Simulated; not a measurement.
# Pb4, r2SCAN with spin-orbit coupling: a self-consistent calculation at fixed positions

Program: an electronic-structure code (development build), plane waves with its own PAW datasets. The cell is a known structure type with other elements put in, then strained and with its atoms displaced. It was generated, and needn't be a real material.

## Input

Lengths are in Å, energies in eV and positions fractional. Keys for the starting density, mixing and convergence are left out.

```yaml
crystal:
  lattice:
    - [1.734297, 3.029417, 0.019937]
    - [-1.751902, 3.039581, 0.042883]
    - [-0.074309, 0.117452, 11.398558]
  atoms:
    - { symbol: Pb, position: [0.973038, 0.035849, 0.002629] }
    - { symbol: Pb, position: [0.971631, 0.070551, 0.484391] }
    - { symbol: Pb, position: [0.372255, 0.255422, 0.740952] }
    - { symbol: Pb, position: [0.712835, 0.672655, 0.252837] }
kpoints:
  mp_grid: { grid: [6, 6, 2], shift: [0.0, 0.5, 0.0] }
magnetization:
  noncollinear: true
  spin_orbit: true
scf:
  occupations: { method: fermi_dirac }
hamiltonian:
  pseudopotentials: { kind: paw_fr }
  xc: r2scan
basis:
  ecutwfc: 500
```

## Result

- Free energy: -47549.9299 eV per cell, -11887.4825 eV per atom (its zero depends on the PAW datasets)
- Energy extrapolated to zero smearing: -47549.8971 eV per cell
- Valence electrons: 56
- k-points at the start of the run: 36
- Spin: spinor wavefunctions, with every site's spin moment under 0.01 μB

Electrons near each atom are the smooth valence density's integral over a sphere (radii in Å: Pb 1.40). The spheres may overlap, only waves up to 11 Å⁻¹ are summed, and the values aren't ionic charges.

| Atom | Electrons |
|---|---|
| Pb 1 | 12.00 |
| Pb 2 | 12.03 |
| Pb 3 | 12.00 |
| Pb 4 | 12.04 |

Long-wave Fourier components of the smooth valence density, as its integral over the cell times exp(-iG·r), in electrons:

| h k l | d, Å | Re | Im |
|---|---|---|---|
| 0 0 1 | 11.396 | -0.93 | -1.54 |
| 0 0 2 | 5.698 | -0.14 | 0.96 |
| 0 0 3 | 3.799 | 2.44 | -3.01 |
| 1 1 0 | 3.034 | 3.90 | -1.96 |
| 0 1 0 | 3.030 | 10.4 | -5.79 |
| 1 0 0 | 3.015 | 7.85 | 4.52 |
| 1 1 1 | 2.947 | -9.65 | 0.91 |
| 0 1 1 | 2.944 | 14.1 | 4.21 |
| 1 1 -1 | 2.917 | 10.8 | 1.66 |
| 1 0 -1 | 2.916 | -12.1 | 4.28 |
| 1 0 1 | 2.914 | 12.8 | -4.06 |
| 0 1 -1 | 2.913 | -12.7 | -0.61 |
| 0 0 4 | 2.849 | 27.6 | 3.33 |
| 1 1 2 | 2.701 | 23.5 | -1.06 |

This state isn't known to be the ground state.
